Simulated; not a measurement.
# C2SH6, r2SCAN: a self-consistent calculation at fixed positions

Program: an electronic-structure code (development build), plane waves with its own PAW datasets. The system is an isolated atom, molecule or cluster in a periodic box.

## Input

Lengths are in Å, energies in eV and positions fractional. Keys for the starting density, mixing and convergence are left out.

```yaml
crystal:
  lattice:
    - [15.743805, 0.0, 0.0]
    - [0.0, 14.100061, 0.0]
    - [0.0, 0.0, 13.951753]
  atoms:
    - { symbol: C, position: [0.408009851, 0.458122919, 0.535159928] }
    - { symbol: S, position: [0.514485874, 0.418481523, 0.528893767] }
    - { symbol: C, position: [0.560245045, 0.526990491, 0.487601136] }
    - { symbol: H, position: [0.370397097, 0.413576923, 0.582026749] }
    - { symbol: H, position: [0.380594019, 0.451917189, 0.464534946] }
    - { symbol: H, position: [0.405594782, 0.528866375, 0.559442806] }
    - { symbol: H, position: [0.542686911, 0.586423077, 0.538496098] }
    - { symbol: H, position: [0.536903996, 0.544597408, 0.417973251] }
    - { symbol: H, position: [0.629602903, 0.522632414, 0.485782089] }
kpoints:
  mp_grid: { grid: [1, 1, 1], shift: [0.0, 0.0, 0.0] }
magnetization:
  spin_polarized: false
scf:
  occupations: { method: fermi_dirac }
  lower_state_search: "off"
hamiltonian:
  pseudopotentials: { kind: paw }
  xc: r2scan
basis:
  ecutwfc: 500
```

## Result

- Free energy: -1505.8847 eV per cell, -167.3205 eV per atom (its zero depends on the PAW datasets)
- Energy extrapolated to zero smearing: -1505.8847 eV per cell
- Valence electrons: 20
- k-points at the start of the run: 1
- Spin: not polarised

Electrons near each atom are the smooth valence density's integral over a sphere (radii in Å: C 1.06, S 1.32, H 0.66). The spheres may overlap, only waves up to 11 Å⁻¹ are summed, and the values aren't ionic charges.

| Atom | Electrons |
|---|---|
| C 1 | 4.62 |
| S 2 | 5.79 |
| C 3 | 4.52 |
| H 4 | 0.88 |
| H 5 | 0.90 |
| H 6 | 0.92 |
| H 7 | 0.83 |
| H 8 | 0.91 |
| H 9 | 0.87 |

Long-wave Fourier components of the smooth valence density, as its integral over the cell times exp(-iG·r), in electrons:

| h k l | d, Å | Re | Im |
|---|---|---|---|
| 1 0 0 | 15.744 | -17.6 | -0.84 |
| 0 1 0 | 14.100 | -18.1 | -3.01 |
| 0 0 1 | 13.952 | -18.9 | 1.91 |
| 1 1 0 | 10.504 | 14.6 | 3.44 |
| 1 -1 0 | 10.504 | 17.1 | -1.88 |
| 1 0 1 | 10.442 | 17.5 | -0.92 |
| 1 0 -1 | 10.442 | 15.6 | 2.33 |
| 0 1 1 | 9.917 | 18.0 | 1.17 |
| 0 1 -1 | 9.917 | 16.2 | 4.42 |
| 1 1 1 | 8.391 | -15.5 | -1.89 |
| 1 1 -1 | 8.391 | -12.1 | -4.39 |
| 1 -1 1 | 8.391 | -16.2 | 3.33 |
| 1 -1 -1 | 8.391 | -16.0 | 0.32 |
| 2 0 0 | 7.872 | 11.5 | 0.68 |

This state isn't known to be the ground state.
